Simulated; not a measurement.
# Be5Cu5, r2SCAN: a self-consistent calculation at fixed positions

Program: an electronic-structure code (development build), plane waves with its own PAW datasets. The cell is a slab in vacuum. It was generated, and needn't be a real material.

## Input

Lengths are in Å, energies in eV and positions fractional. Keys for the starting density, mixing and convergence are left out.

```yaml
crystal:
  lattice:
    - [3.673129, 0.0, 0.0]
    - [0.011196, 2.606631, 0.0]
    - [0.0, 0.0, 24.20895551]
  atoms:
    - { symbol: Be, position: [0.753184, 0.972465, 0.35915468] }
    - { symbol: Be, position: [0.193263, 0.099085, 0.4253931] }
    - { symbol: Be, position: [0.685037, 0.918495, 0.50560936] }
    - { symbol: Be, position: [0.209062, 0.938389, 0.58120507] }
    - { symbol: Be, position: [0.735079, 0.938425, 0.64465628] }
    - { symbol: Cu, position: [0.262251, 0.539252, 0.35110974], spin: 1.0 }
    - { symbol: Cu, position: [0.751093, 0.559566, 0.43403954], spin: 1.0 }
    - { symbol: Cu, position: [0.248136, 0.399377, 0.51023826], spin: 1.0 }
    - { symbol: Cu, position: [0.742418, 0.485534, 0.57220397], spin: 1.0 }
    - { symbol: Cu, position: [0.216139, 0.401256, 0.64889026], spin: 1.0 }
kpoints:
  mp_grid: { grid: [5, 7, 1], shift: [0.5, 0.0, 0.0] }
magnetization:
  spin_polarized: true
scf:
  occupations: { method: methfessel_paxton, width: 0.1354 }
hamiltonian:
  pseudopotentials: { kind: paw }
  xc: r2scan
efield:
  axis: 3
  dipole_correction: true
  amplitude: 0.231
basis:
  ecutwfc: 500
```

## Result

- Free energy: -33619.7401 eV per cell, -3361.9740 eV per atom (its zero depends on the PAW datasets)
- Energy extrapolated to zero smearing: -33619.7382 eV per cell
- Valence electrons: 105
- k-points at the start of the run: 18
- Spin: collinear, with every site's spin moment under 0.01 μB

Electrons near each atom are the smooth valence density's integral over a sphere (radii in Å: Be 1.31, Cu 1.40). The spheres may overlap, only waves up to 11 Å⁻¹ are summed, and the values aren't ionic charges.

| Atom | Electrons |
|---|---|
| Be 1 | 2.27 |
| Be 2 | 2.55 |
| Be 3 | 3.10 |
| Be 4 | 2.94 |
| Be 5 | 2.30 |
| Cu 6 | 18.89 |
| Cu 7 | 19.33 |
| Cu 8 | 19.39 |
| Cu 9 | 19.54 |
| Cu 10 | 19.05 |

Long-wave Fourier components of the smooth valence density, as the integral over the cell of the density times exp(-iG·r), in electrons:

| h k l | d, Å | Re | Im |
|---|---|---|---|
| 0 0 1 | 24.209 | -83.4 | 2.03 |
| 0 0 2 | 12.104 | 34.6 | -3.52 |
| 0 0 3 | 8.070 | 7.86 | 4.18 |
| 0 0 4 | 6.052 | -20.2 | -4.06 |
| 0 0 5 | 4.842 | 5.49 | 3.49 |
| 0 0 6 | 4.035 | 12.9 | -2.89 |
| 1 0 0 | 3.673 | 1.79 | -14.5 |
| 1 0 1 | 3.631 | -0.71 | 8.36 |
| 1 0 -1 | 3.631 | -1.20 | 2.01 |
| 1 0 2 | 3.515 | -1.82 | 9.76 |
| 1 0 -2 | 3.515 | 0.13 | 16.7 |
| 0 0 7 | 3.458 | -14.2 | 2.63 |
| 1 0 3 | 3.343 | 4.50 | -20.3 |
| 1 0 -3 | 3.343 | -0.28 | -21.3 |

This state isn't known to be the ground state.
